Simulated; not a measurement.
# Se2Hg2, PBE: a self-consistent calculation at fixed positions

Program: an electronic-structure code (development build), plane waves with its own PAW datasets. The cell is strained, with displaced atoms. It was generated, and needn't be a real material.

## Input

Lengths are in Å, energies in eV and positions fractional. Keys for the starting density, mixing and convergence are left out.

```yaml
crystal:
  lattice:
    - [-6.167296, 3.039242, 3.138361]
    - [3.059806, 0.01639, 3.074288]
    - [3.094214, 3.078392, -0.018018]
  atoms:
    - { symbol: Se, position: [0.121891, 0.371313, 0.392235] }
    - { symbol: Se, position: [0.624324, 0.868153, 0.84953] }
    - { symbol: Hg, position: [0.987105, 0.004847, 0.009291] }
    - { symbol: Hg, position: [0.498151, 0.49796, 0.494916] }
kpoints:
  mp_grid: { grid: [3, 5, 5], shift: [0.5, 0.5, 0.0] }
magnetization:
  spin_polarized: false
scf:
  occupations: { method: fermi_dirac, width: 0.0236 }
  lower_state_search: "off"
hamiltonian:
  pseudopotentials: { kind: paw }
  xc: pbe
basis:
  ecutwfc: 420
```

## Result

- Free energy: -38565.8343 eV per cell, -9641.4586 eV per atom (its zero depends on the PAW datasets)
- Energy extrapolated to zero smearing: -38565.8343 eV per cell
- Valence electrons: 72
- k-points at the start of the run: 38
- Spin: not polarised

Electrons near each atom are the smooth valence density's integral over a sphere (radii in Å: Se 1.40, Hg 1.40). The spheres may overlap, only waves up to 11 Å⁻¹ are summed, and the values aren't ionic charges.

| Atom | Electrons |
|---|---|
| Se 1 | 14.99 |
| Se 2 | 15.04 |
| Hg 3 | 18.59 |
| Hg 4 | 18.57 |

Long-wave Fourier components of the smooth valence density, as its integral over the cell times exp(-iG·r), in electrons:

| h k l | d, Å | Re | Im |
|---|---|---|---|
| 1 0 0 | 7.126 | 0.11 | 1.41 |
| 0 0 1 | 3.713 | -2.39 | 0.94 |
| 1 -1 -1 | 3.711 | 2.28 | 0.19 |
| 0 1 0 | 3.709 | -0.18 | -0.46 |
| 1 0 -1 | 3.581 | 28.5 | 25.5 |
| 2 0 0 | 3.563 | 28.6 | -21.4 |
| 0 1 1 | 3.553 | 26.7 | 23.1 |
| 1 -1 0 | 3.528 | 28.5 | 25.4 |
| 1 1 0 | 3.095 | 3.44 | -0.03 |
| 2 -1 -1 | 3.080 | 3.30 | 3.67 |
| 1 0 1 | 3.064 | 3.56 | 0.01 |
| 2 0 -1 | 2.853 | -2.48 | 4.94 |
| 1 1 1 | 2.826 | 2.14 | -2.62 |
| 2 -1 0 | 2.802 | -0.59 | 2.51 |

This state isn't known to be the ground state.
